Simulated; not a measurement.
# Co3HgAs4Se4, PBE: a self-consistent calculation at fixed positions

Program: an electronic-structure code (development build), plane waves with its own PAW datasets. The cell is a crystal's, with a point defect. It was generated, and needn't be a real material.

## Input

Lengths are in Å, energies in eV and positions fractional. Keys for the starting density, mixing and convergence are left out.

```yaml
crystal:
  lattice:
    - [6.028338, -0.026671, 0.086321]
    - [-0.026647, 5.672309, 0.197285]
    - [0.085935, 0.196578, 5.814333]
  atoms:
    - { symbol: Co, position: [0.997801, 0.247223, 0.003184] }
    - { symbol: Co, position: [0.009006, 0.74435, 0.500479] }
    - { symbol: Co, position: [0.494502, 0.251348, 0.502114] }
    - { symbol: Hg, position: [0.502362, 0.75159, 0.995999] }
    - { symbol: As, position: [0.381066, 0.625159, 0.381838] }
    - { symbol: As, position: [0.623415, 0.367803, 0.878362] }
    - { symbol: As, position: [0.12029, 0.641394, 0.878522] }
    - { symbol: As, position: [0.885143, 0.359233, 0.390541] }
    - { symbol: Se, position: [0.617216, 0.860889, 0.620605] }
    - { symbol: Se, position: [0.381271, 0.131596, 0.103897] }
    - { symbol: Se, position: [0.88358, 0.870242, 0.100364] }
    - { symbol: Se, position: [0.110945, 0.119898, 0.607041] }
kpoints:
  mp_grid: { grid: [3, 3, 3], shift: [0.5, 0.0, 0.0] }
magnetization:
  spin_polarized: false
scf:
  occupations: { method: fermi_dirac }
  lower_state_search: "off"
hamiltonian:
  pseudopotentials: { kind: paw }
  xc: pbe
basis:
  ecutwfc: 420
```

## Result

- Free energy: -70491.0240 eV per cell, -5874.2520 eV per atom (its zero depends on the PAW datasets)
- Energy extrapolated to zero smearing: -70490.9345 eV per cell
- Valence electrons: 195
- k-points at the start of the run: 14
- Spin: not polarised

Electrons near each atom are the smooth valence density's integral over a sphere (radii in Å: Co 1.39, Hg 1.40, As 1.40, Se 1.40). The spheres may overlap, only waves up to 11 Å⁻¹ are summed, and the values aren't ionic charges.

| Atom | Electrons |
|---|---|
| Co 1 | 16.96 |
| Co 2 | 16.94 |
| Co 3 | 16.92 |
| Hg 4 | 19.34 |
| As 5 | 14.27 |
| As 6 | 14.30 |
| As 7 | 14.28 |
| As 8 | 14.21 |
| Se 9 | 15.32 |
| Se 10 | 15.32 |
| Se 11 | 15.32 |
| Se 12 | 15.25 |

Long-wave Fourier components of the smooth valence density, as its integral over the cell times exp(-iG·r), in electrons:

| h k l | d, Å | Re | Im |
|---|---|---|---|
| 1 0 0 | 6.026 | -0.87 | -0.74 |
| 0 0 1 | 5.802 | 2.18 | 2.94 |
| 0 1 0 | 5.662 | 3.49 | 2.36 |
| 1 0 1 | 4.243 | -3.48 | 1.14 |
| 0 1 1 | 4.199 | 0.05 | 2.68 |
| 1 -1 0 | 4.149 | 1.95 | 0.95 |
| 1 0 -1 | 4.119 | -0.15 | 2.73 |
| 1 1 0 | 4.105 | 1.44 | -1.33 |
| 0 1 -1 | 3.920 | 4.96 | 1.02 |
| 1 1 1 | 3.467 | -0.88 | -16.4 |
| 1 -1 -1 | 3.424 | -0.27 | 17.1 |
| 1 -1 1 | 3.328 | 1.57 | 16.1 |
| 1 1 -1 | 3.246 | -2.02 | -16.5 |
| 2 0 0 | 3.013 | 58.2 | -0.56 |

This state isn't known to be the ground state.
